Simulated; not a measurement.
# SnRb2I6, r2SCAN: a self-consistent calculation at fixed positions

Program: an electronic-structure code (development build), plane waves with its own PAW datasets. The cell is strained, with displaced atoms. It was generated, and needn't be a real material.

## Input

Lengths are in Å, energies in eV and positions fractional. Keys for the starting density, mixing and convergence are left out.

```yaml
crystal:
  lattice:
    - [-0.194309, 5.715532, 5.811386]
    - [5.929384, -0.099231, 5.716308]
    - [5.949487, 5.640557, -0.119334]
  atoms:
    - { symbol: Sn, position: [0.009745, 0.966032, 0.023026] }
    - { symbol: Rb, position: [0.247639, 0.2637, 0.22493] }
    - { symbol: Rb, position: [0.768854, 0.767978, 0.746953] }
    - { symbol: I, position: [0.774856, 0.195661, 0.255086] }
    - { symbol: I, position: [0.259965, 0.735631, 0.266114] }
    - { symbol: I, position: [0.226472, 0.771841, 0.75124] }
    - { symbol: I, position: [0.778879, 0.258107, 0.764653] }
    - { symbol: I, position: [0.231049, 0.24251, 0.771238] }
    - { symbol: I, position: [0.741218, 0.777293, 0.243249] }
kpoints:
  mp_grid: { grid: [3, 3, 3], shift: [0.0, 0.5, 0.0] }
magnetization:
  spin_polarized: false
scf:
  occupations: { method: fermi_dirac }
  lower_state_search: "off"
hamiltonian:
  pseudopotentials: { kind: paw }
  xc: r2scan
basis:
  ecutwfc: 500
```

## Result

- Free energy: -57771.3249 eV per cell, -6419.0361 eV per atom (its zero depends on the PAW datasets)
- Energy extrapolated to zero smearing: -57771.3205 eV per cell
- Valence electrons: 134
- k-points at the start of the run: 14
- Spin: not polarised

Electrons near each atom are the smooth valence density's integral over a sphere (radii in Å: Sn 1.40, Rb 1.40, I 1.40). The spheres may overlap, only waves up to 11 Å⁻¹ are summed, and the values aren't ionic charges.

| Atom | Electrons |
|---|---|
| Sn 1 | 12.17 |
| Rb 2 | 7.43 |
| Rb 3 | 7.43 |
| I 4 | 15.14 |
| I 5 | 15.11 |
| I 6 | 15.11 |
| I 7 | 15.13 |
| I 8 | 15.11 |
| I 9 | 15.14 |

Long-wave Fourier components of the smooth valence density, as the integral over the cell of the density times exp(-iG·r), in electrons:

| h k l | d, Å | Re | Im |
|---|---|---|---|
| 1 0 0 | 6.900 | 20.6 | -0.91 |
| 0 0 1 | 6.786 | 15.2 | -1.67 |
| 0 1 0 | 6.759 | 20.4 | 2.86 |
| 1 1 1 | 6.608 | 17.5 | -0.43 |
| 0 1 1 | 6.032 | 27.7 | -6.81 |
| 1 1 0 | 5.821 | 26.6 | 3.03 |
| 1 0 1 | 5.726 | 26.9 | 3.90 |
| 1 0 -1 | 4.266 | -3.71 | -5.23 |
| 1 -1 0 | 4.216 | -2.54 | 7.68 |
| 1 2 1 | 4.114 | -3.45 | -6.26 |
| 1 1 2 | 4.092 | -3.24 | 3.09 |
| 0 1 -1 | 4.092 | -5.23 | 1.86 |
| 2 1 1 | 4.072 | -2.78 | 6.17 |
| 1 -1 -1 | 3.674 | 0.80 | -0.38 |

This state isn't known to be the ground state.
